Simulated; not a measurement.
# ReK2Te6, PBE: a self-consistent calculation at fixed positions

Program: an electronic-structure code (development build), plane waves with its own PAW datasets. The cell is a known structure type with other elements put in, then strained and with its atoms displaced. It was generated, and needn't be a real material.

## Input

Lengths are in Å, energies in eV and positions fractional. Keys for the starting density, mixing and convergence are left out.

```yaml
crystal:
  lattice:
    - [0.188565, 5.060033, 5.153998]
    - [5.239002, 0.148319, 5.194245]
    - [5.301181, 5.162458, 0.08614]
  atoms:
    - { symbol: Re, position: [0.982554, 0.017839, 0.997268] }
    - { symbol: K, position: [0.280779, 0.230218, 0.239733] }
    - { symbol: K, position: [0.727495, 0.76522, 0.739736] }
    - { symbol: Te, position: [0.777368, 0.238644, 0.226758] }
    - { symbol: Te, position: [0.232581, 0.72151, 0.273396] }
    - { symbol: Te, position: [0.235815, 0.754034, 0.756182] }
    - { symbol: Te, position: [0.754614, 0.253787, 0.745804] }
    - { symbol: Te, position: [0.257741, 0.224966, 0.75623] }
    - { symbol: Te, position: [0.788106, 0.73739, 0.234743] }
kpoints:
  mp_grid: { grid: [3, 3, 3], shift: [0.0, 0.0, 0.5] }
magnetization:
  spin_polarized: false
scf:
  occupations: { method: fermi_dirac }
  lower_state_search: "off"
hamiltonian:
  pseudopotentials: { kind: paw }
  xc: pbe
basis:
  ecutwfc: 420
```

## Result

- Free energy: -55822.6755 eV per cell, -6202.5195 eV per atom (its zero depends on the PAW datasets)
- Energy extrapolated to zero smearing: -55822.5400 eV per cell
- Valence electrons: 129
- k-points at the start of the run: 14
- Spin: not polarised

Electrons near each atom are the smooth valence density's integral over a sphere (radii in Å: Re 1.40, K 1.40, Te 1.40). The spheres may overlap, only waves up to 11 Å⁻¹ are summed, and the values aren't ionic charges.

| Atom | Electrons |
|---|---|
| Re 1 | 14.36 |
| K 2 | 7.86 |
| K 3 | 7.86 |
| Te 4 | 14.28 |
| Te 5 | 14.07 |
| Te 6 | 14.10 |
| Te 7 | 14.20 |
| Te 8 | 14.17 |
| Te 9 | 14.18 |

Long-wave Fourier components of the smooth valence density, as its integral over the cell times exp(-iG·r), in electrons:

| h k l | d, Å | Re | Im |
|---|---|---|---|
| 1 1 1 | 6.067 | 18.0 | 0.38 |
| 0 0 1 | 5.934 | 14.7 | 0.56 |
| 0 1 0 | 5.835 | 13.8 | -1.42 |
| 1 0 0 | 5.777 | 17.9 | 0.94 |
| 0 1 1 | 5.170 | 24.1 | 0.05 |
| 1 1 0 | 5.130 | 23.6 | 3.35 |
| 1 0 1 | 5.032 | 23.7 | -1.18 |
| 1 1 2 | 3.698 | -0.07 | 0.51 |
| 1 2 1 | 3.686 | -0.52 | -1.22 |
| 2 1 1 | 3.607 | 0.02 | 2.31 |
| 1 0 -1 | 3.598 | 0.29 | 7.67 |
| 0 1 -1 | 3.578 | 0.30 | -7.36 |
| 1 -1 0 | 3.521 | -1.44 | -1.65 |
| 1 2 2 | 3.175 | 9.11 | -0.76 |

This state isn't known to be the ground state.
